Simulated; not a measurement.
# SeYb, r2SCANh: a self-consistent calculation at fixed positions

Program: an electronic-structure code (development build), plane waves with its own PAW datasets. The cell is a known structure type with other elements put in, at an estimated volume. It was generated, and needn't be a real material.

## Input

Lengths are in Å, energies in eV and positions fractional. Keys for the starting density, mixing and convergence are left out.

```yaml
crystal:
  lattice:
    - [0.0, 2.792599, 2.792599]
    - [2.792599, 0.0, 2.792599]
    - [2.792599, 2.792599, 0.0]
  atoms:
    - { symbol: Se, position: [0.5, 0.5, 0.5] }
    - { symbol: Yb, position: [0.0, 0.0, 0.0] }
kpoints:
  mp_grid: { grid: [3, 3, 3], shift: [0, 0, 0] }
magnetization:
  spin_polarized: false
scf:
  occupations: { method: cold, width: 0.0913 }
hamiltonian:
  pseudopotentials: { kind: paw }
  xc: r2scanh
basis:
  ecutwfc: 500
```

## Result

The hybrid ran on the mesh above. Its free energy and density were then corrected to a 6×6×6 mesh, by adding the change that an r2SCAN run showed between the two meshes.

- Free energy: -19285.7708 eV per cell, -9642.8854 eV per atom (its zero depends on the PAW datasets)
- Valence electrons: 40
- k-points at the start of the run: 4
- Spin: not polarised

Electrons near each atom are the smooth valence density's integral over a sphere (radii in Å: Se 1.40, Yb 1.40). The spheres may overlap, only waves up to 11 Å⁻¹ are summed, and the values aren't ionic charges.

| Atom | Electrons |
|---|---|
| Se 1 | 15.33 |
| Yb 2 | 22.22 |

Long-wave Fourier components of the smooth valence density, as its integral over the cell times exp(-iG·r), in electrons:

| h k l | d, Å | Re | Im |
|---|---|---|---|
| 0 0 1 | 3.225 | 5.74 | 0.00 |
| 0 1 0 | 3.225 | 5.74 | 0.00 |
| 1 0 0 | 3.225 | 5.74 | 0.00 |
| 1 1 1 | 3.225 | 5.74 | 0.00 |
| 0 1 1 | 2.793 | 26.3 | 0.00 |
| 1 0 1 | 2.793 | 26.3 | 0.00 |
| 1 1 0 | 2.793 | 26.3 | 0.00 |
| 0 1 -1 | 1.975 | 19.5 | 0.00 |
| 1 0 -1 | 1.975 | 19.5 | 0.00 |
| 1 1 2 | 1.975 | 19.5 | 0.00 |
| 1 2 1 | 1.975 | 19.5 | 0.00 |
| 1 -1 0 | 1.975 | 19.5 | 0.00 |
| 2 1 1 | 1.975 | 19.5 | 0.00 |
| 0 1 2 | 1.684 | 3.30 | 0.00 |

This state isn't known to be the ground state.
